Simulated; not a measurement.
# Si4Zn4Ba2, PBEsol: a self-consistent calculation at fixed positions

Program: an electronic-structure code (development build), plane waves with its own PAW datasets. The cell is a known structure type with other elements put in, then strained and with its atoms displaced. It was generated, and needn't be a real material.

## Input

Lengths are in Å, energies in eV and positions fractional. Keys for the starting density, mixing and convergence are left out.

```yaml
crystal:
  lattice:
    - [4.426562, -0.021252, 0.017325]
    - [-0.021252, 4.393909, 0.006542]
    - [0.041852, 0.015804, 10.679554]
  atoms:
    - { symbol: Si, position: [0.99527, 0.475753, 0.869513] }
    - { symbol: Si, position: [0.491166, 0.989742, 0.148992] }
    - { symbol: Zn, position: [0.018349, 0.541381, 0.618729] }
    - { symbol: Zn, position: [0.517938, 0.994032, 0.367846] }
    - { symbol: Ba, position: [0.96589, 0.503183, 0.253484] }
    - { symbol: Ba, position: [0.476278, 0.995295, 0.750147] }
    - { symbol: Si, position: [0.996594, 0.982065, 0.484499] }
    - { symbol: Si, position: [0.518181, 0.539723, 0.506323] }
    - { symbol: Zn, position: [0.003298, 0.987495, 0.994371] }
    - { symbol: Zn, position: [0.525666, 0.481359, 0.98581] }
kpoints:
  mp_grid: { grid: [4, 4, 2], shift: [0.0, 0.0, 0.0] }
magnetization:
  spin_polarized: false
scf:
  occupations: { method: fermi_dirac, width: 0.0181 }
  lower_state_search: "off"
hamiltonian:
  pseudopotentials: { kind: paw }
  xc: pbesol
basis:
  ecutwfc: 420
```

## Result

- Free energy: -27337.2197 eV per cell, -2733.7220 eV per atom (its zero depends on the PAW datasets)
- Energy extrapolated to zero smearing: -27337.2183 eV per cell
- Valence electrons: 84
- k-points at the start of the run: 20
- Spin: not polarised

Electrons near each atom are the smooth valence density's integral over a sphere (radii in Å: Si 1.40, Zn 1.40, Ba 1.40). The spheres may overlap, only waves up to 11 Å⁻¹ are summed, and the values aren't ionic charges.

| Atom | Electrons |
|---|---|
| Si 1 | 3.30 |
| Si 2 | 3.19 |
| Zn 3 | 11.43 |
| Zn 4 | 11.56 |
| Ba 5 | 7.45 |
| Ba 6 | 7.42 |
| Si 7 | 3.20 |
| Si 8 | 3.19 |
| Zn 9 | 11.24 |
| Zn 10 | 11.27 |

Long-wave Fourier components of the smooth valence density, as its integral over the cell times exp(-iG·r), in electrons:

| h k l | d, Å | Re | Im |
|---|---|---|---|
| 0 0 1 | 10.679 | 4.02 | 0.25 |
| 0 0 2 | 5.340 | 11.3 | 3.32 |
| 1 0 0 | 4.426 | 0.10 | 2.00 |
| 0 1 0 | 4.394 | 0.41 | 3.44 |
| 1 0 1 | 4.100 | 2.90 | 6.64 |
| 1 0 -1 | 4.078 | -3.60 | -4.45 |
| 0 1 1 | 4.068 | -0.73 | -10.1 |
| 0 1 -1 | 4.059 | 1.39 | 3.49 |
| 0 0 3 | 3.560 | 25.4 | 5.31 |
| 1 0 2 | 3.421 | -0.34 | -14.3 |
| 0 1 2 | 3.398 | 0.78 | 14.1 |
| 1 0 -2 | 3.395 | 4.56 | 16.3 |
| 0 1 -2 | 3.388 | -4.08 | -13.9 |
| 1 -1 0 | 3.134 | -7.34 | -4.25 |

This state isn't known to be the ground state.
